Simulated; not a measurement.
# Zr4C2S2, a composed functional: a self-consistent calculation at fixed positions

Program: an electronic-structure code (development build), plane waves with its own PAW datasets. The cell is strained, with displaced atoms. It was generated, and needn't be a real material.

## Input

Lengths are in Å, energies in eV and positions fractional. Keys for the starting density, mixing and convergence are left out.

```yaml
crystal:
  lattice:
    - [1.671891, 2.718603, -0.027313]
    - [-1.797341, 2.791032, -0.223705]
    - [0.700328, -0.516798, 11.948288]
  atoms:
    - { symbol: Zr, position: [0.345672, 0.316329, 0.098578] }
    - { symbol: Zr, position: [0.658455, 0.674708, 0.601959] }
    - { symbol: Zr, position: [0.341922, 0.317749, 0.400797] }
    - { symbol: Zr, position: [0.670215, 0.670124, 0.898053] }
    - { symbol: C, position: [0.006251, 0.993821, 0.003633] }
    - { symbol: C, position: [0.024378, 0.982429, 0.503349] }
    - { symbol: S, position: [0.671725, 0.665037, 0.251529] }
    - { symbol: S, position: [0.313381, 0.334059, 0.748132] }
kpoints:
  mp_grid: { grid: [6, 6, 2], shift: [0.0, 0.0, 0.0] }
magnetization:
  spin_polarized: false
scf:
  occupations: { method: methfessel_paxton, width: 0.2866 }
  lower_state_search: "off"
hamiltonian:
  pseudopotentials: { kind: paw }
  xc: { exchange: { b88: 0.87, pbe: 0.13 }, correlation: pbe }
basis:
  ecutwfc: 420
```

## Result

- Free energy: -19106.9601 eV per cell, -2388.3700 eV per atom (its zero depends on the PAW datasets)
- Energy extrapolated to zero smearing: -19106.9624 eV per cell
- Valence electrons: 68
- k-points at the start of the run: 40
- Spin: not polarised

Electrons near each atom are the smooth valence density's integral over a sphere (radii in Å: Zr 1.40, C 1.06, S 1.32). The spheres may overlap, only waves up to 11 Å⁻¹ are summed, and the values aren't ionic charges.

| Atom | Electrons |
|---|---|
| Zr 1 | 10.57 |
| Zr 2 | 10.49 |
| Zr 3 | 10.45 |
| Zr 4 | 10.51 |
| C 5 | 4.10 |
| C 6 | 3.99 |
| S 7 | 5.68 |
| S 8 | 5.72 |

Long-wave Fourier components of the smooth valence density, as the integral over the cell of the density times exp(-iG·r), in electrons:

| h k l | d, Å | Re | Im |
|---|---|---|---|
| 0 0 1 | 11.856 | -0.10 | 0.35 |
| 0 0 2 | 5.928 | 9.37 | -0.31 |
| 0 0 3 | 3.952 | 0.33 | -0.29 |
| 0 1 -1 | 2.983 | 7.96 | 0.22 |
| 0 1 0 | 2.970 | -8.13 | 0.01 |
| 0 0 4 | 2.964 | -8.95 | -0.48 |
| 1 0 0 | 2.875 | -9.55 | -0.25 |
| 1 0 1 | 2.826 | -6.47 | 0.87 |
| 0 1 -2 | 2.821 | 4.20 | 0.27 |
| 0 1 1 | 2.789 | -7.57 | -0.72 |
| 1 0 -1 | 2.763 | 6.83 | 0.08 |
| 1 1 0 | 2.745 | -9.27 | -0.31 |
| 1 1 -1 | 2.726 | -7.01 | 0.44 |
| 1 0 2 | 2.638 | 2.47 | -0.34 |

This state isn't known to be the ground state.
